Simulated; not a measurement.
# NaNbO3, r2SCAN: a self-consistent calculation at fixed positions

Program: an electronic-structure code (development build), plane waves with its own PAW datasets. The cell matches entry 1011064 of the Crystallography Open Database, at 0.981 times its volume per atom.

## Input

Lengths are in Å, energies in eV and positions fractional. Keys for the starting density, mixing and convergence are left out.

```yaml
crystal:
  lattice:
    - [3.88168678, 0.0, 0.0]
    - [0.0, 3.88168678, 0.0]
    - [0.0, 0.0, 3.88168678]
  atoms:
    - { symbol: Na, position: [0.0, 0.0, 0.0] }
    - { symbol: Nb, position: [0.5, 0.5, 0.5] }
    - { symbol: O, position: [0.5, 0.5, 0.0] }
    - { symbol: O, position: [0.0, 0.5, 0.5] }
    - { symbol: O, position: [0.5, 0.0, 0.5] }
kpoints:
  mp_grid: { grid: [5, 5, 5], shift: [0.0, 0.0, 0.0] }
magnetization:
  spin_polarized: false
scf:
  occupations: { method: fermi_dirac }
  lower_state_search: "off"
hamiltonian:
  pseudopotentials: { kind: paw }
  xc: r2scan
basis:
  ecutwfc: 500
```

## Result

- Free energy: -7763.6274 eV per cell, -1552.7255 eV per atom (its zero depends on the PAW datasets)
- Energy extrapolated to zero smearing: -7763.6274 eV per cell
- Valence electrons: 40
- k-points at the start of the run: 10
- Spin: not polarised

Electrons near each atom are the smooth valence density's integral over a sphere (radii in Å: Na 1.40, Nb 1.40, O 0.95). The spheres may overlap, only waves up to 11 Å⁻¹ are summed, and the values aren't ionic charges.

| Atom | Electrons |
|---|---|
| Na 1 | 8.23 |
| Nb 2 | 12.33 |
| O 3 | 5.85 |
| O 4 | 5.85 |
| O 5 | 5.85 |

Long-wave Fourier components of the smooth valence density, as its integral over the cell times exp(-iG·r), in electrons:

| h k l | d, Å | Re | Im |
|---|---|---|---|
| 0 0 1 | 3.882 | -6.15 | 0.00 |
| 0 1 0 | 3.882 | -6.15 | 0.00 |
| 1 0 0 | 3.882 | -6.15 | 0.00 |
| 0 1 1 | 2.745 | 8.06 | 0.00 |
| 0 1 -1 | 2.745 | 8.06 | 0.00 |
| 1 0 1 | 2.745 | 8.06 | 0.00 |
| 1 0 -1 | 2.745 | 8.06 | 0.00 |
| 1 1 0 | 2.745 | 8.06 | 0.00 |
| 1 -1 0 | 2.745 | 8.06 | 0.00 |
| 1 1 1 | 2.241 | 11.8 | 0.00 |
| 1 1 -1 | 2.241 | 11.8 | 0.00 |
| 1 -1 1 | 2.241 | 11.8 | 0.00 |
| 1 -1 -1 | 2.241 | 11.8 | 0.00 |
| 0 0 2 | 1.941 | 17.6 | 0.00 |

This state isn't known to be the ground state.
